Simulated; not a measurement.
# In2Tl2Se4, a composed functional: a self-consistent calculation at fixed positions

Program: an electronic-structure code (development build), plane waves with its own PAW datasets. The cell is a slab in vacuum. It was generated, and needn't be a real material.

## Input

Lengths are in Å, energies in eV and positions fractional. Keys for the starting density, mixing and convergence are left out.

```yaml
crystal:
  lattice:
    - [6.662578, 0.0, 0.0]
    - [-1.823945, 6.430333, 0.0]
    - [0.0, 0.0, 21.77335916]
  atoms:
    - { symbol: In, position: [0.899685, 0.13274, 0.60875951] }
    - { symbol: In, position: [0.672195, 0.306992, 0.49800611] }
    - { symbol: Tl, position: [0.204915, 0.823726, 0.49874593] }
    - { symbol: Tl, position: [0.382602, 0.615488, 0.60961467] }
    - { symbol: Se, position: [0.869113, 0.50382, 0.59233955] }
    - { symbol: Se, position: [0.305589, 0.365359, 0.47342496] }
    - { symbol: Se, position: [0.696841, 0.972116, 0.52015761] }
    - { symbol: Se, position: [0.873105, 0.46944, 0.39038533] }
kpoints:
  mp_grid: { grid: [3, 3, 1], shift: [0.5, 0.0, 0.0] }
magnetization:
  spin_polarized: false
scf:
  occupations: { method: fermi_dirac }
  lower_state_search: "off"
hamiltonian:
  pseudopotentials: { kind: paw }
  xc: { exchange: { rpbe: 0.48, b88: 0.52 }, correlation: pbe }
efield:
  axis: 3
  dipole_correction: true
basis:
  ecutwfc: 420
```

## Result

- Free energy: -56082.1800 eV per cell, -7010.2725 eV per atom (its zero depends on the PAW datasets)
- Energy extrapolated to zero smearing: -56082.0298 eV per cell
- Valence electrons: 116
- k-points at the start of the run: 5
- Spin: not polarised

Electrons near each atom are the smooth valence density's integral over a sphere (radii in Å: In 1.40, Tl 1.40, Se 1.40). The spheres may overlap, only waves up to 11 Å⁻¹ are summed, and the values aren't ionic charges.

| Atom | Electrons |
|---|---|
| In 1 | 11.49 |
| In 2 | 11.59 |
| Tl 3 | 11.14 |
| Tl 4 | 11.14 |
| Se 5 | 15.02 |
| Se 6 | 14.81 |
| Se 7 | 15.21 |
| Se 8 | 14.66 |

Long-wave Fourier components of the smooth valence density, as its integral over the cell times exp(-iG·r), in electrons:

| h k l | d, Å | Re | Im |
|---|---|---|---|
| 0 0 1 | 21.773 | -102 | 13.8 |
| 0 0 2 | 10.887 | 68.1 | -21.3 |
| 0 0 3 | 7.258 | -29.4 | 19.6 |
| 0 1 0 | 6.430 | -24.0 | -12.5 |
| 1 0 0 | 6.410 | 9.18 | 19.7 |
| 0 1 1 | 6.167 | 14.5 | 15.5 |
| 0 1 -1 | 6.167 | 21.5 | 7.50 |
| 1 0 1 | 6.149 | -7.78 | -15.9 |
| 1 0 -1 | 6.149 | -2.39 | -15.7 |
| 0 1 2 | 5.537 | 3.33 | -15.5 |
| 0 1 -2 | 5.537 | -9.07 | -2.40 |
| 1 0 2 | 5.524 | 1.31 | 5.14 |
| 1 0 -2 | 5.524 | -11.7 | 6.35 |
| 0 0 4 | 5.443 | 2.36 | -10.5 |

This state isn't known to be the ground state.
